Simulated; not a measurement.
# Os4Ge2, LDA with spin-orbit coupling: a self-consistent calculation at fixed positions

Program: an electronic-structure code (development build), plane waves with its own PAW datasets. The cell is a known structure type with other elements put in, at an estimated volume. It was generated, and needn't be a real material.

## Input

Lengths are in Å, energies in eV and positions fractional. Keys for the starting density, mixing and convergence are left out.

```yaml
crystal:
  lattice:
    - [0.0, 3.535422, 3.535422]
    - [3.535422, 0.0, 3.535422]
    - [3.535422, 3.535422, 0.0]
  atoms:
    - { symbol: Os, position: [0.625, 0.625, 0.625], spin: 2, spin_axis: [0.70711, 0.70711, 0.0] }
    - { symbol: Os, position: [0.125, 0.625, 0.625], spin: 2, spin_axis: [0.70711, 0.70711, 0.0] }
    - { symbol: Os, position: [0.625, 0.625, 0.125], spin: 2, spin_axis: [0.70711, 0.70711, 0.0] }
    - { symbol: Os, position: [0.625, 0.125, 0.625], spin: 2, spin_axis: [0.70711, 0.70711, 0.0] }
    - { symbol: Ge, position: [0.0, 0.0, 0.0] }
    - { symbol: Ge, position: [0.25, 0.25, 0.25] }
kpoints:
  mp_grid: { grid: [5, 5, 5], shift: [0.0, 0.0, 0.0] }
magnetization:
  noncollinear: true
  spin_orbit: true
scf:
  occupations: { method: gaussian, width: 0.0148 }
hamiltonian:
  pseudopotentials: { kind: paw_fr }
  xc: lda
basis:
  ecutwfc: 420
```

## Result

- Free energy: -53012.0792 eV per cell, -8835.3465 eV per atom (its zero depends on the PAW datasets)
- Energy extrapolated to zero smearing: -53012.0792 eV per cell
- Valence electrons: 92
- k-points at the start of the run: 27
- Spin: spinor wavefunctions, with every site's spin moment under 0.01 μB

Electrons near each atom are the smooth valence density's integral over a sphere (radii in Å: Os 1.40, Ge 1.40). The spheres may overlap, only waves up to 11 Å⁻¹ are summed, and the values aren't ionic charges.

| Atom | Electrons |
|---|---|
| Os 1 | 15.39 |
| Os 2 | 15.39 |
| Os 3 | 15.39 |
| Os 4 | 15.39 |
| Ge 5 | 12.97 |
| Ge 6 | 12.97 |

Long-wave Fourier components of the smooth valence density, as its integral over the cell times exp(-iG·r), in electrons:

| h k l | d, Å | Re | Im |
|---|---|---|---|
| 0 0 1 | 4.082 | -5.26 | 5.26 |
| 0 1 0 | 4.082 | -5.26 | 5.26 |
| 1 0 0 | 4.082 | -5.26 | 5.26 |
| 1 1 1 | 4.082 | -5.26 | -5.26 |
| 0 1 -1 | 2.500 | 17.2 | 0.00 |
| 1 0 -1 | 2.500 | 17.2 | 0.00 |
| 1 1 2 | 2.500 | 17.2 | 0.00 |
| 1 2 1 | 2.500 | 17.2 | 0.00 |
| 1 -1 0 | 2.500 | 17.2 | 0.00 |
| 2 1 1 | 2.500 | 17.2 | 0.00 |
| 0 1 2 | 2.132 | 15.7 | 15.7 |
| 0 2 1 | 2.132 | 15.7 | 15.7 |
| 1 0 2 | 2.132 | 15.7 | 15.7 |
| 1 1 -1 | 2.132 | 15.7 | -15.7 |

This state isn't known to be the ground state.
